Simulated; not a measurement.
# ThAs, PBE: a self-consistent calculation at fixed positions

Program: an electronic-structure code (development build), plane waves with its own PAW datasets. The cell is a known structure type with other elements put in, then strained and with its atoms displaced. It was generated, and needn't be a real material.

## Input

Lengths are in Å, energies in eV and positions fractional. Keys for the starting density, mixing and convergence are left out.

```yaml
crystal:
  lattice:
    - [0.009753, 3.001224, 2.954989]
    - [2.991968, 0.021403, 2.943339]
    - [2.997497, 2.995103, 0.015874]
  atoms:
    - { symbol: Th, position: [0.981795, 0.974199, 0.050658] }
    - { symbol: As, position: [0.479757, 0.543671, 0.49058] }
kpoints:
  mp_grid: { grid: [5, 5, 5], shift: [0.0, 0.5, 0.0] }
magnetization:
  spin_polarized: false
scf:
  occupations: { method: fermi_dirac }
  lower_state_search: "off"
hamiltonian:
  pseudopotentials: { kind: paw }
  xc: pbe
basis:
  ecutwfc: 420
```

## Result

- Free energy: -18092.2763 eV per cell, -9046.1382 eV per atom (its zero depends on the PAW datasets)
- Energy extrapolated to zero smearing: -18092.2559 eV per cell
- Valence electrons: 27
- k-points at the start of the run: 63
- Spin: not polarised

Electrons near each atom are the smooth valence density's integral over a sphere (radii in Å: Th 1.40, As 1.40). The spheres may overlap, only waves up to 11 Å⁻¹ are summed, and the values aren't ionic charges.

| Atom | Electrons |
|---|---|
| Th 1 | 8.59 |
| As 2 | 14.42 |

Long-wave Fourier components of the smooth valence density, as its integral over the cell times exp(-iG·r), in electrons:

| h k l | d, Å | Re | Im |
|---|---|---|---|
| 1 1 1 | 3.451 | -6.09 | 0.77 |
| 1 0 0 | 3.436 | -6.08 | -0.84 |
| 0 0 1 | 3.426 | -6.37 | -2.19 |
| 0 1 0 | 3.418 | -5.78 | 3.78 |
| 0 1 1 | 2.990 | 13.6 | -2.74 |
| 1 0 1 | 2.987 | 13.6 | 1.11 |
| 1 1 0 | 2.941 | 13.3 | -0.48 |
| 1 1 2 | 2.119 | 8.85 | -0.70 |
| 1 -1 0 | 2.108 | 8.28 | 2.89 |
| 2 1 1 | 2.106 | 8.81 | 0.38 |
| 1 2 1 | 2.098 | 8.31 | -2.51 |
| 1 0 -1 | 2.095 | 8.64 | 1.05 |
| 0 1 -1 | 2.086 | 8.17 | -1.86 |
| 2 1 2 | 1.806 | -5.75 | -0.73 |

This state isn't known to be the ground state.
